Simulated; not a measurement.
# Te4Th2I4, r2SCAN with spin-orbit coupling: a self-consistent calculation at fixed positions

Program: an electronic-structure code (development build), plane waves with its own PAW datasets. The cell matches entry 1526370 of the Crystallography Open Database, at 1.042 times its volume per atom.

## Input

Lengths are in Å, energies in eV and positions fractional. Keys for the starting density, mixing and convergence are left out.

```yaml
crystal:
  lattice:
    - [7.747334, 0.0, 0.0]
    - [3.873667, -7.2668, 0.0]
    - [2.841706, 0.0, -7.2999]
  atoms:
    - { symbol: Te, position: [0.1343, 0.0, 0.6549] }
    - { symbol: Te, position: [0.8657, 0.0, 0.3451] }
    - { symbol: Th, position: [0.1415, 0.717, 0.0] }
    - { symbol: Th, position: [0.8585, 0.283, 0.0] }
    - { symbol: Te, position: [0.6537, 0.0, 0.125] }
    - { symbol: Te, position: [0.3463, 0.0, 0.875] }
    - { symbol: I, position: [0.4366, 0.5846, 0.2549] }
    - { symbol: I, position: [0.9788, 0.5846, 0.7451] }
    - { symbol: I, position: [0.5634, 0.4154, 0.7451] }
    - { symbol: I, position: [0.0212, 0.4154, 0.2549] }
kpoints:
  mp_grid: { grid: [3, 3, 3], shift: [0.0, 0.5, 0.5] }
magnetization:
  noncollinear: true
  spin_orbit: true
scf:
  occupations: { method: gaussian, width: 0.0253 }
hamiltonian:
  pseudopotentials: { kind: paw_fr }
  xc: r2scan
basis:
  ecutwfc: 500
```

## Result

- Free energy: -84436.4326 eV per cell, -8443.6433 eV per atom (its zero depends on the PAW datasets)
- Energy extrapolated to zero smearing: -84436.4326 eV per cell
- Valence electrons: 156
- k-points at the start of the run: 10
- Spin: spinor wavefunctions, with every site's spin moment under 0.01 μB

Electrons near each atom are the smooth valence density's integral over a sphere (radii in Å: Te 1.40, Th 1.40, I 1.40). The spheres may overlap, only waves up to 11 Å⁻¹ are summed, and the values aren't ionic charges.

| Atom | Electrons |
|---|---|
| Te 1 | 14.11 |
| Te 2 | 14.11 |
| Th 3 | 8.40 |
| Th 4 | 8.40 |
| Te 5 | 14.11 |
| Te 6 | 14.11 |
| I 7 | 15.14 |
| I 8 | 15.14 |
| I 9 | 15.14 |
| I 10 | 15.14 |

Long-wave Fourier components of the smooth valence density, as its integral over the cell times exp(-iG·r), in electrons:

| h k l | d, Å | Re | Im |
|---|---|---|---|
| 0 0 1 | 7.300 | 21.2 | 0.00 |
| 0 1 0 | 7.267 | 0.66 | 0.00 |
| 1 0 0 | 6.466 | 16.0 | 0.00 |
| 1 1 0 | 6.466 | 16.0 | 0.00 |
| 1 0 1 | 5.880 | 7.04 | 0.00 |
| 1 1 1 | 5.880 | 7.04 | 0.00 |
| 0 1 1 | 5.150 | 2.22 | 0.00 |
| 0 1 -1 | 5.150 | 2.22 | 0.00 |
| 1 0 -1 | 4.209 | -25.5 | 0.00 |
| 1 1 -1 | 4.209 | -25.5 | 0.00 |
| 1 2 0 | 4.023 | -12.8 | 0.00 |
| 1 -1 0 | 4.023 | -12.8 | 0.00 |
| 1 2 1 | 3.869 | 34.3 | 0.00 |
| 1 -1 1 | 3.869 | 34.3 | 0.00 |

This state isn't known to be the ground state.
